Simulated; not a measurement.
# PdRh, a composed functional: a self-consistent calculation at fixed positions

Program: an electronic-structure code (development build), plane waves with its own PAW datasets. The cell is a known structure type with other elements put in, then strained and with its atoms displaced. It was generated, and needn't be a real material.

## Input

Lengths are in Å, energies in eV and positions fractional. Keys for the starting density, mixing and convergence are left out.

```yaml
crystal:
  lattice:
    - [3.176088, 0.008235, 0.00373]
    - [0.008235, 3.177304, 0.006648]
    - [0.00373, 0.006648, 3.187655]
  atoms:
    - { symbol: Pd, position: [0.018852, 0.982692, 0.001536] }
    - { symbol: Rh, position: [0.482828, 0.521457, 0.502575] }
kpoints:
  mp_grid: { grid: [4, 4, 4], shift: [0, 0, 0] }
magnetization:
  spin_polarized: false
scf:
  occupations: { method: gaussian, width: 0.0325 }
hamiltonian:
  pseudopotentials: { kind: paw }
  xc:
    exchange: pbe
    correlation: pbe
    exx: [{ coeff: 0.245, omega: 0.577 }, { coeff: 0.031 }]
basis:
  ecutwfc: 420
```

## Result

The hybrid ran on the mesh above. Its free energy and density were then corrected to a 6×6×6 mesh, by adding the change that a PBE run showed between the two meshes.

- Free energy: -13379.2328 eV per cell, -6689.6164 eV per atom (its zero depends on the PAW datasets)
- Valence electrons: 35
- k-points at the start of the run: 36
- Spin: not polarised

Electrons near each atom are the smooth valence density's integral over a sphere (radii in Å: Pd 1.40, Rh 1.40). The spheres may overlap, only waves up to 11 Å⁻¹ are summed, and the values aren't ionic charges.

| Atom | Electrons |
|---|---|
| Pd 1 | 17.27 |
| Rh 2 | 16.08 |

Long-wave Fourier components of the smooth valence density, as its integral over the cell times exp(-iG·r), in electrons:

| h k l | d, Å | Re | Im |
|---|---|---|---|
| 0 0 1 | 3.188 | 0.96 | 0.06 |
| 0 1 0 | 3.177 | 0.98 | 2.84 |
| 1 0 0 | 3.176 | 0.93 | -2.65 |
| 0 1 1 | 2.255 | 16.5 | -0.33 |
| 1 0 1 | 2.252 | 16.5 | -0.39 |
| 1 1 0 | 2.252 | 16.6 | -0.30 |
| 1 0 -1 | 2.247 | 16.4 | 0.03 |
| 0 1 -1 | 2.246 | 16.4 | 0.09 |
| 1 -1 0 | 2.240 | 16.0 | -0.07 |
| 1 1 1 | 1.843 | 0.66 | 0.12 |
| 1 1 -1 | 1.835 | 0.66 | 0.06 |
| 1 -1 -1 | 1.834 | 0.70 | -2.85 |
| 1 -1 1 | 1.832 | 0.62 | -2.79 |
| 0 0 2 | 1.594 | 9.35 | -0.24 |

This state isn't known to be the ground state.
